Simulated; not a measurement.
# Ni4Pr2, r2SCAN: a self-consistent calculation at fixed positions

Program: an electronic-structure code (development build), plane waves with its own PAW datasets. The cell matches entry 1521762 of the Crystallography Open Database, at 1.022 times its volume per atom.

## Input

Lengths are in Å, energies in eV and positions fractional. Keys for the starting density, mixing and convergence are left out.

```yaml
crystal:
  lattice:
    - [0.0, 3.66169834, 3.66169834]
    - [3.66169834, 0.0, 3.66169834]
    - [3.66169834, 3.66169834, 0.0]
  atoms:
    - { symbol: Ni, position: [0.625, 0.625, 0.625], spin: 2.0 }
    - { symbol: Ni, position: [0.125, 0.625, 0.625], spin: 2.0 }
    - { symbol: Ni, position: [0.625, 0.625, 0.125], spin: 2.0 }
    - { symbol: Ni, position: [0.625, 0.125, 0.625], spin: 2.0 }
    - { symbol: Pr, position: [0.0, 0.0, 0.0], spin: 2.0 }
    - { symbol: Pr, position: [0.25, 0.25, 0.25], spin: 2.0 }
kpoints:
  mp_grid: { grid: [4, 4, 4], shift: [0.0, 0.0, 0.0] }
magnetization:
  spin_polarized: true
scf:
  occupations: { method: fermi_dirac }
hamiltonian:
  pseudopotentials: { kind: paw }
  xc: r2scan
basis:
  ecutwfc: 500
```

## Result

- Free energy: -37280.3523 eV per cell, -6213.3920 eV per atom (its zero depends on the PAW datasets)
- Energy extrapolated to zero smearing: -37280.2656 eV per cell
- Valence electrons: 98
- k-points at the start of the run: 36 (the crystal's symmetry wasn't imposed)
- Spin: collinear
- Total spin moment of the cell: about 4.4 μB

Electrons near each atom are the smooth valence density's integral over a sphere (radii in Å: Ni 1.38, Pr 1.40). The spheres may overlap, only waves up to 11 Å⁻¹ are summed, and the values aren't ionic charges. The spin moments are the program's own, from other spheres that don't overlap.

| Atom | Electrons | Spin moment, μB |
|---|---|---|
| Ni 1 | 17.69 | -0.16 |
| Ni 2 | 17.69 | -0.15 |
| Ni 3 | 17.69 | -0.16 |
| Ni 4 | 17.69 | -0.15 |
| Pr 5 | 10.64 | 2.20 |
| Pr 6 | 10.64 | 2.20 |

Long-wave Fourier components of the smooth valence density, as its integral over the cell times exp(-iG·r), in electrons:

| h k l | d, Å | Re | Im |
|---|---|---|---|
| 0 0 1 | 4.228 | -13.8 | 13.8 |
| 0 1 0 | 4.228 | -13.8 | 13.8 |
| 1 0 0 | 4.228 | -13.8 | 13.8 |
| 1 1 1 | 4.228 | -13.8 | -13.8 |
| 1 2 1 | 2.589 | 8.80 | 0.00 |
| 2 1 1 | 2.589 | 8.80 | 0.00 |
| 0 1 -1 | 2.589 | 8.83 | 0.00 |
| 1 0 -1 | 2.589 | 8.83 | 0.00 |
| 1 1 2 | 2.589 | 8.84 | 0.00 |
| 1 -1 0 | 2.589 | 8.81 | 0.00 |
| 0 1 2 | 2.208 | 19.2 | 19.2 |
| 0 2 1 | 2.208 | 19.2 | 19.2 |
| 1 0 2 | 2.208 | 19.2 | 19.2 |
| 1 1 -1 | 2.208 | 19.2 | -19.2 |

This state isn't known to be the ground state. An open f shell has many self-consistent states, and a run often ends in a higher one.
